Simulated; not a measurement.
# Sn2Au2Eu2, r2SCAN with spin-orbit coupling: a self-consistent calculation at fixed positions

Program: an electronic-structure code (development build), plane waves with its own PAW datasets. The cell is a known structure type with other elements put in, then strained and with its atoms displaced. It was generated, and needn't be a real material.

## Input

Lengths are in Å, energies in eV and positions fractional. Keys for the starting density, mixing and convergence are left out.

```yaml
crystal:
  lattice:
    - [2.267315, 4.00897, -0.017883]
    - [-2.249999, 3.998973, 0.01786]
    - [-0.064964, -2.4e-05, 8.300684]
  atoms:
    - { symbol: Sn, position: [0.338831, 0.294155, 0.268827] }
    - { symbol: Sn, position: [0.639159, 0.697558, 0.766653] }
    - { symbol: Au, position: [0.314132, 0.325286, 0.741128] }
    - { symbol: Au, position: [0.705402, 0.644925, 0.251178] }
    - { symbol: Eu, position: [0.982402, 0.063886, 0.018207], spin: 7, spin_axis: [-0.00783, 0.0, 0.99997] }
    - { symbol: Eu, position: [0.013206, 0.989984, 0.494098], spin: -7, spin_axis: [-0.00783, 0.0, 0.99997] }
kpoints:
  mp_grid: { grid: [5, 5, 2], shift: [0.5, 0.5, 0.0] }
magnetization:
  noncollinear: true
  spin_orbit: true
scf:
  occupations: { method: cold, width: 0.0727 }
hamiltonian:
  pseudopotentials: { kind: paw_fr }
  xc: r2scan
basis:
  ecutwfc: 500
```

## Result

- Free energy: -55862.0621 eV per cell, -9310.3437 eV per atom (its zero depends on the PAW datasets)
- Energy extrapolated to zero smearing: -55862.0651 eV per cell
- Valence electrons: 100
- k-points at the start of the run: 50
- Spin: spinor wavefunctions
- Total spin moment of the cell: about (0.0, 0.0, 0.1) μB

Electrons near each atom are the smooth valence density's integral over a sphere (radii in Å: Sn 1.40, Au 1.40, Eu 1.40). The spheres may overlap, only waves up to 11 Å⁻¹ are summed, and the values aren't ionic charges. The spin moments are the program's own, under a smooth weight round each atom that overlaps its neighbours', so an atom can show some of a neighbour's spin and they needn't add up to the total.

| Atom | Electrons | Spin moment (x, y, z), μB |
|---|---|---|
| Sn 1 | 12.58 | 0.00, 0.00, 0.01 |
| Sn 2 | 12.49 | 0.00, 0.00, 0.01 |
| Au 3 | 18.03 | 0.00, 0.00, 0.00 |
| Au 4 | 18.09 | 0.00, 0.00, 0.01 |
| Eu 5 | 14.78 | -0.05, 0.00, 6.38 |
| Eu 6 | 14.77 | 0.05, 0.00, -6.36 |

Long-wave Fourier components of the smooth valence density, as its integral over the cell times exp(-iG·r), in electrons:

| h k l | d, Å | Re | Im |
|---|---|---|---|
| 0 0 1 | 8.300 | -1.39 | -2.34 |
| 0 0 2 | 4.150 | -25.1 | 1.28 |
| 1 1 0 | 4.004 | -6.31 | -5.40 |
| 1 0 0 | 3.942 | 2.32 | 0.09 |
| 0 1 0 | 3.927 | 1.49 | -5.51 |
| 1 1 1 | 3.606 | -6.41 | -6.05 |
| 1 1 -1 | 3.606 | 6.90 | -4.26 |
| 1 0 -1 | 3.579 | -10.1 | 8.73 |
| 0 1 1 | 3.569 | 3.72 | -2.31 |
| 1 0 1 | 3.542 | 10.4 | 0.17 |
| 0 1 -1 | 3.531 | -4.78 | -2.47 |
| 1 1 2 | 2.881 | 41.5 | -4.09 |
| 1 1 -2 | 2.881 | 40.4 | 1.33 |
| 1 0 -2 | 2.878 | 35.5 | 3.29 |

This state isn't known to be the ground state.
